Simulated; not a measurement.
# BrI2NLi6, r2SCAN: a self-consistent calculation at fixed positions

Program: an electronic-structure code (development build), plane waves with its own PAW datasets. The cell matches entry 4004106 of the Crystallography Open Database, at 1.028 times its volume per atom.

## Input

Lengths are in Å, energies in eV and positions fractional. Keys for the starting density, mixing and convergence are left out.

```yaml
crystal:
  lattice:
    - [0.0, 4.67415, 4.67415]
    - [4.67415, 0.0, 4.67415]
    - [4.67415, 4.67415, 0.0]
  atoms:
    - { symbol: Br, position: [0.0, 0.0, 0.0] }
    - { symbol: I, position: [0.75, 0.75, 0.75] }
    - { symbol: I, position: [0.25, 0.25, 0.25] }
    - { symbol: "N", position: [0.5, 0.5, 0.5] }
    - { symbol: Li, position: [0.6834, 0.3166, 0.6834] }
    - { symbol: Li, position: [0.6834, 0.3166, 0.3166] }
    - { symbol: Li, position: [0.3166, 0.6834, 0.3166] }
    - { symbol: Li, position: [0.3166, 0.6834, 0.6834] }
    - { symbol: Li, position: [0.6834, 0.6834, 0.3166] }
    - { symbol: Li, position: [0.3166, 0.3166, 0.6834] }
kpoints:
  mp_grid: { grid: [4, 4, 4], shift: [0.0, 0.0, 0.0] }
magnetization:
  spin_polarized: false
scf:
  occupations: { method: fermi_dirac }
  lower_state_search: "off"
hamiltonian:
  pseudopotentials: { kind: paw }
  xc: r2scan
basis:
  ecutwfc: 500
```

## Result

- Free energy: -19473.9496 eV per cell, -1947.3950 eV per atom (its zero depends on the PAW datasets)
- Energy extrapolated to zero smearing: -19473.9496 eV per cell
- Valence electrons: 64
- k-points at the start of the run: 8
- Spin: not polarised

Electrons near each atom are the smooth valence density's integral over a sphere (radii in Å: Br 1.40, I 1.40, N 1.02, Li 1.40). The spheres may overlap, only waves up to 11 Å⁻¹ are summed, and the values aren't ionic charges.

| Atom | Electrons |
|---|---|
| Br 1 | 6.11 |
| I 2 | 15.11 |
| I 3 | 15.11 |
| N 4 | 5.18 |
| Li 5 | 3.42 |
| Li 6 | 3.42 |
| Li 7 | 3.42 |
| Li 8 | 3.42 |
| Li 9 | 3.42 |
| Li 10 | 3.42 |

Long-wave Fourier components of the smooth valence density, as its integral over the cell times exp(-iG·r), in electrons:

| h k l | d, Å | Re | Im |
|---|---|---|---|
| 0 0 1 | 5.397 | -5.32 | 0.00 |
| 0 1 0 | 5.397 | -5.32 | 0.00 |
| 1 0 0 | 5.397 | -5.32 | 0.00 |
| 1 1 1 | 5.397 | -5.32 | 0.00 |
| 0 1 1 | 4.674 | -11.2 | 0.00 |
| 1 0 1 | 4.674 | -11.2 | 0.00 |
| 1 1 0 | 4.674 | -11.2 | 0.00 |
| 0 1 -1 | 3.305 | 28.3 | 0.00 |
| 1 0 -1 | 3.305 | 28.3 | 0.00 |
| 1 1 2 | 3.305 | 28.3 | 0.00 |
| 1 2 1 | 3.305 | 28.3 | 0.00 |
| 1 -1 0 | 3.305 | 28.3 | 0.00 |
| 2 1 1 | 3.305 | 28.3 | 0.00 |
| 1 1 -1 | 2.819 | -0.56 | 0.00 |

This state isn't known to be the ground state.
